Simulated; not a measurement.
# LaPb3Sn, a composed functional: a self-consistent calculation at fixed positions

Program: an electronic-structure code (development build), plane waves with its own PAW datasets. The cell is a crystal's, with a point defect. It was generated, and needn't be a real material.

## Input

Lengths are in Å, energies in eV and positions fractional. Keys for the starting density, mixing and convergence are left out.

```yaml
crystal:
  lattice:
    - [5.154658, 0.045828, -0.021098]
    - [0.045828, 5.242861, -0.02689]
    - [-0.021098, -0.02689, 5.261776]
  atoms:
    - { symbol: La, position: [0.999561, 0.987141, 0.99588] }
    - { symbol: Pb, position: [0.006751, 0.494178, 0.534593] }
    - { symbol: Pb, position: [0.480482, 0.993571, 0.503578] }
    - { symbol: Pb, position: [0.512604, 0.504228, 0.997752] }
    - { symbol: Sn, position: [0.516983, 0.436851, 0.511599] }
kpoints:
  mp_grid: { grid: [2, 2, 2], shift: [0, 0, 0] }
magnetization:
  spin_polarized: false
scf:
  occupations: { method: fermi_dirac, width: 0.0519 }
hamiltonian:
  pseudopotentials: { kind: paw }
  xc: { preset: r2scan0, exx: 0.225 }
basis:
  ecutwfc: 500
```

## Result

The hybrid ran on the mesh above. Its free energy and density were then corrected to a 4×4×4 mesh, by adding the change that an r2SCAN run showed between the two meshes.

- Free energy: -48054.8791 eV per cell, -9610.9758 eV per atom (its zero depends on the PAW datasets)
- Valence electrons: 67
- k-points at the start of the run: 8
- Spin: not polarised

Electrons near each atom are the smooth valence density's integral over a sphere (radii in Å: La 1.40, Pb 1.40, Sn 1.40). The spheres may overlap, only waves up to 11 Å⁻¹ are summed, and the values aren't ionic charges.

| Atom | Electrons |
|---|---|
| La 1 | 8.04 |
| Pb 2 | 12.29 |
| Pb 3 | 12.37 |
| Pb 4 | 12.25 |
| Sn 5 | 12.91 |

Long-wave Fourier components of the smooth valence density, as its integral over the cell times exp(-iG·r), in electrons:

| h k l | d, Å | Re | Im |
|---|---|---|---|
| 0 0 1 | 5.261 | -14.8 | 3.85 |
| 0 1 0 | 5.242 | -14.2 | -3.40 |
| 1 0 0 | 5.154 | -14.9 | 0.26 |
| 0 1 -1 | 3.732 | 4.40 | 6.71 |
| 1 1 0 | 3.708 | 5.33 | 0.78 |
| 1 0 -1 | 3.697 | 5.74 | 0.11 |
| 0 1 1 | 3.695 | 4.98 | 1.94 |
| 1 0 1 | 3.667 | 5.74 | 2.30 |
| 1 -1 0 | 3.643 | 4.42 | -5.47 |
| 1 1 -1 | 3.049 | 18.8 | -0.63 |
| 1 1 1 | 3.013 | 18.1 | -2.64 |
| 1 -1 1 | 2.997 | 19.1 | 2.25 |
| 1 -1 -1 | 2.993 | 18.7 | 4.33 |
| 0 0 2 | 2.631 | 28.9 | -3.69 |

This state isn't known to be the ground state.
